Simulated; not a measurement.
# ONBr, BLYP: a self-consistent calculation at fixed positions

Program: an electronic-structure code (development build), plane waves with its own PAW datasets. The system is an isolated atom, molecule or cluster in a periodic box.

## Input

Lengths are in Å, energies in eV and positions fractional. Keys for the starting density, mixing and convergence are left out.

```yaml
crystal:
  lattice:
    - [11.625902, 0.0, 0.0]
    - [0.0, 10.997432, 0.0]
    - [0.0, 0.0, 11.664903]
  atoms:
    - { symbol: O, position: [0.426837479, 0.451229936, 0.425410376] }
    - { symbol: "N", position: [0.434569209, 0.511875253, 0.515713729] }
    - { symbol: Br, position: [0.573162521, 0.548770064, 0.574589624] }
kpoints:
  mp_grid: { grid: [1, 1, 1], shift: [0.0, 0.0, 0.0] }
magnetization:
  spin_polarized: false
scf:
  occupations: { method: gaussian, width: 0.0147 }
  lower_state_search: "off"
hamiltonian:
  pseudopotentials: { kind: paw }
  xc: blyp
basis:
  ecutwfc: 420
```

## Result

- Free energy: -3746.0066 eV per cell, -1248.6689 eV per atom (its zero depends on the PAW datasets)
- Energy extrapolated to zero smearing: -3746.0066 eV per cell
- Valence electrons: 18
- k-points at the start of the run: 1
- Spin: not polarised

Electrons near each atom are the smooth valence density's integral over a sphere (radii in Å: O 0.95, N 1.02, Br 1.40). The spheres may overlap, only waves up to 11 Å⁻¹ are summed, and the values aren't ionic charges.

| Atom | Electrons |
|---|---|
| O 1 | 5.82 |
| N 2 | 5.34 |
| Br 3 | 6.28 |

Long-wave Fourier components of the smooth valence density, as its integral over the cell times exp(-iG·r), in electrons:

| h k l | d, Å | Re | Im |
|---|---|---|---|
| 0 0 1 | 11.665 | -15.9 | 0.74 |
| 1 0 0 | 11.626 | -15.6 | -1.69 |
| 0 1 0 | 10.997 | -16.6 | 0.52 |
| 1 0 1 | 8.235 | 11.6 | 1.16 |
| 1 0 -1 | 8.235 | 15.9 | 2.30 |
| 0 1 1 | 8.002 | 13.0 | -1.02 |
| 0 1 -1 | 8.002 | 16.4 | 0.16 |
| 1 1 0 | 7.989 | 12.9 | 1.33 |
| 1 -1 0 | 7.989 | 15.8 | 2.15 |
| 1 1 1 | 6.591 | -8.08 | -0.94 |
| 1 1 -1 | 6.591 | -14.9 | -1.91 |
| 1 -1 1 | 6.591 | -13.4 | -1.68 |
| 1 -1 -1 | 6.591 | -14.4 | -2.51 |
| 0 0 2 | 5.832 | 10.7 | -0.79 |

This state isn't known to be the ground state.
